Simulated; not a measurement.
# CBi, r2SCAN: a self-consistent calculation at fixed positions

Program: an electronic-structure code (development build), plane waves with its own PAW datasets. The cell is a known structure type with other elements put in, at an estimated volume. It was generated, and needn't be a real material.

## Input

Lengths are in Å, energies in eV and positions fractional. Keys for the starting density, mixing and convergence are left out.

```yaml
crystal:
  lattice:
    - [0.0, 2.770533, 2.770533]
    - [2.770533, 0.0, 2.770533]
    - [2.770533, 2.770533, 0.0]
  atoms:
    - { symbol: C, position: [0.0, 0.0, 0.0] }
    - { symbol: Bi, position: [0.5, 0.5, 0.5] }
kpoints:
  mp_grid: { grid: [6, 6, 6], shift: [0.0, 0.0, 0.0] }
magnetization:
  spin_polarized: false
scf:
  occupations: { method: fermi_dirac }
  lower_state_search: "off"
hamiltonian:
  pseudopotentials: { kind: paw }
  xc: r2scan
basis:
  ecutwfc: 500
```

## Result

- Free energy: -12658.6593 eV per cell, -6329.3296 eV per atom (its zero depends on the PAW datasets)
- Energy extrapolated to zero smearing: -12658.6356 eV per cell
- Valence electrons: 19
- k-points at the start of the run: 16
- Spin: not polarised

Electrons near each atom are the smooth valence density's integral over a sphere (radii in Å: C 1.06, Bi 1.40). The spheres may overlap, only waves up to 11 Å⁻¹ are summed, and the values aren't ionic charges.

| Atom | Electrons |
|---|---|
| C 1 | 3.25 |
| Bi 2 | 12.58 |

Long-wave Fourier components of the smooth valence density, as its integral over the cell times exp(-iG·r), in electrons:

| h k l | d, Å | Re | Im |
|---|---|---|---|
| 0 0 1 | 3.199 | -5.89 | 0.00 |
| 0 1 0 | 3.199 | -5.89 | 0.00 |
| 1 0 0 | 3.199 | -5.89 | 0.00 |
| 1 1 1 | 3.199 | -5.89 | 0.00 |
| 0 1 1 | 2.771 | 9.25 | 0.00 |
| 1 0 1 | 2.771 | 9.25 | 0.00 |
| 1 1 0 | 2.771 | 9.25 | 0.00 |
| 0 1 -1 | 1.959 | 5.22 | 0.00 |
| 1 0 -1 | 1.959 | 5.22 | 0.00 |
| 1 1 2 | 1.959 | 5.22 | 0.00 |
| 1 2 1 | 1.959 | 5.22 | 0.00 |
| 1 -1 0 | 1.959 | 5.22 | 0.00 |
| 2 1 1 | 1.959 | 5.22 | 0.00 |
| 0 1 2 | 1.671 | -2.45 | 0.00 |

This state isn't known to be the ground state.
